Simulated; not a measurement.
# Ga3F9, r2SCAN with spin-orbit coupling: a self-consistent calculation at fixed positions

Program: an electronic-structure code (development build), plane waves with its own PAW datasets. The cell is a known structure type with other elements put in, then strained and with its atoms displaced. It was generated, and needn't be a real material.

## Input

Lengths are in Å, energies in eV and positions fractional. Keys for the starting density, mixing and convergence are left out.

```yaml
crystal:
  lattice:
    - [5.103923, 0.010589, -0.001967]
    - [-2.542791, 4.381522, -0.008846]
    - [-0.002493, -0.014389, 6.480285]
  atoms:
    - { symbol: Ga, position: [0.024693, 0.005069, 0.013555] }
    - { symbol: Ga, position: [0.301653, 0.645411, 0.653741] }
    - { symbol: Ga, position: [0.642725, 0.361468, 0.330741] }
    - { symbol: F, position: [0.683573, 0.666949, 0.501851] }
    - { symbol: F, position: [0.331032, 0.021762, 0.469129] }
    - { symbol: F, position: [0.047263, 0.349434, 0.490335] }
    - { symbol: F, position: [0.17421, 0.820382, 0.16214] }
    - { symbol: F, position: [0.199518, 0.385192, 0.164822] }
    - { symbol: F, position: [0.696104, 0.888362, 0.163553] }
    - { symbol: F, position: [0.801274, 0.137107, 0.818181] }
    - { symbol: F, position: [0.316627, 0.141671, 0.82301] }
    - { symbol: F, position: [0.853521, 0.648655, 0.831723] }
kpoints:
  mp_grid: { grid: [4, 4, 3], shift: [0.0, 0.0, 0.0] }
magnetization:
  noncollinear: true
  spin_orbit: true
scf:
  occupations: { method: fermi_dirac, width: 0.0441 }
hamiltonian:
  pseudopotentials: { kind: paw_fr }
  xc: r2scan
basis:
  ecutwfc: 500
```

## Result

- Free energy: -18648.2017 eV per cell, -1554.0168 eV per atom (its zero depends on the PAW datasets)
- Energy extrapolated to zero smearing: -18648.1982 eV per cell
- Valence electrons: 102
- k-points at the start of the run: 26
- Spin: spinor wavefunctions, with every site's spin moment under 0.01 μB

Electrons near each atom are the smooth valence density's integral over a sphere (radii in Å: Ga 1.40, F 0.96). The spheres may overlap, only waves up to 11 Å⁻¹ are summed, and the values aren't ionic charges.

| Atom | Electrons |
|---|---|
| Ga 1 | 13.90 |
| Ga 2 | 11.76 |
| Ga 3 | 11.80 |
| F 4 | 6.72 |
| F 5 | 6.70 |
| F 6 | 6.73 |
| F 7 | 6.77 |
| F 8 | 6.69 |
| F 9 | 6.76 |
| F 10 | 6.66 |
| F 11 | 6.74 |
| F 12 | 6.68 |

Long-wave Fourier components of the smooth valence density, as its integral over the cell times exp(-iG·r), in electrons:

| h k l | d, Å | Re | Im |
|---|---|---|---|
| 0 0 1 | 6.480 | -0.87 | -2.39 |
| 1 0 0 | 4.420 | 7.12 | -5.33 |
| 1 -1 0 | 4.404 | 6.95 | -2.97 |
| 0 1 0 | 4.387 | 4.21 | 0.41 |
| 1 0 -1 | 3.656 | 13.1 | -1.65 |
| 1 0 1 | 3.646 | 20.3 | 3.55 |
| 1 -1 1 | 3.645 | 7.95 | -3.24 |
| 0 1 -1 | 3.640 | 24.1 | 0.29 |
| 1 -1 -1 | 3.640 | 17.7 | 2.10 |
| 0 1 1 | 3.625 | 15.3 | 1.05 |
| 0 0 2 | 3.240 | -0.43 | -1.07 |
| 1 0 -2 | 2.617 | 28.3 | 0.32 |
| 0 1 -2 | 2.612 | -10.6 | 0.45 |
| 1 -1 2 | 2.612 | 35.0 | 1.51 |

This state isn't known to be the ground state.
